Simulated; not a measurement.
# O2MnLi, PBE with spin-orbit coupling: a self-consistent calculation at fixed positions

Program: an electronic-structure code (development build), plane waves with its own PAW datasets. The cell is a known structure type with other elements put in, at an estimated volume. It was generated, and needn't be a real material.

## Input

Lengths are in Å, energies in eV and positions fractional. Keys for the starting density, mixing and convergence are left out.

```yaml
crystal:
  lattice:
    - [2.833596, 0.0, 0.0]
    - [-1.416798, 2.453966, 0.0]
    - [-1.416798, 0.817989, 4.693298]
  atoms:
    - { symbol: O, position: [0.2417, 0.7583, 0.7251] }
    - { symbol: O, position: [0.7583, 0.2417, 0.2749] }
    - { symbol: Mn, position: [0.5, 0.5, 0.5], spin: 4.5, spin_axis: [-0.28506, 0.16458, 0.94428] }
    - { symbol: Li, position: [0.0, 0.0, 0.0] }
kpoints:
  mp_grid: { grid: [7, 7, 4], shift: [0.0, 0.0, 0.0] }
magnetization:
  noncollinear: true
  spin_orbit: true
scf:
  occupations: { method: fermi_dirac }
hamiltonian:
  pseudopotentials: { kind: paw_fr }
  xc: pbe
basis:
  ecutwfc: 420
```

## Result

- Free energy: -5240.8308 eV per cell, -1310.2077 eV per atom (its zero depends on the PAW datasets)
- Energy extrapolated to zero smearing: -5240.8087 eV per cell
- Valence electrons: 30
- k-points at the start of the run: 99
- Spin: spinor wavefunctions
- Total spin moment of the cell: about (-1.7, 1.0, 0.0) μB

Electrons near each atom are the smooth valence density's integral over a sphere (radii in Å: O 0.95, Mn 1.40, Li 1.40). The spheres may overlap, only waves up to 11 Å⁻¹ are summed, and the values aren't ionic charges. The spin moments are the program's own, under a smooth weight round each atom that overlaps its neighbours', so an atom can show some of a neighbour's spin and they needn't add up to the total.

| Atom | Electrons | Spin moment (x, y, z), μB |
|---|---|---|
| O 1 | 5.77 | -0.25, 0.14, 0.00 |
| O 2 | 5.77 | -0.25, 0.14, 0.00 |
| Mn 3 | 15.73 | -1.57, 0.90, 0.01 |
| Li 4 | 3.52 | -0.01, 0.01, 0.00 |

Long-wave Fourier components of the smooth valence density, as its integral over the cell times exp(-iG·r), in electrons:

| h k l | d, Å | Re | Im |
|---|---|---|---|
| 0 0 1 | 4.693 | -11.9 | 0.00 |
| 1 0 0 | 2.417 | -6.87 | 0.00 |
| 1 -1 -1 | 2.417 | -6.87 | 0.00 |
| 0 1 0 | 2.417 | -6.87 | 0.00 |
| 0 0 2 | 2.347 | 3.34 | 0.00 |
| 0 1 1 | 2.317 | 3.03 | 0.00 |
| 1 0 -1 | 2.317 | 3.03 | 0.00 |
| 1 -1 0 | 2.317 | 3.03 | 0.00 |
| 1 0 1 | 2.013 | 15.0 | 0.00 |
| 1 -1 -2 | 2.013 | 15.0 | 0.00 |
| 0 1 -1 | 2.013 | 15.0 | 0.00 |
| 0 1 2 | 1.850 | -4.12 | 0.00 |
| 1 0 -2 | 1.850 | -4.12 | 0.00 |
| 1 -1 1 | 1.850 | -4.12 | 0.00 |

This state isn't known to be the ground state.
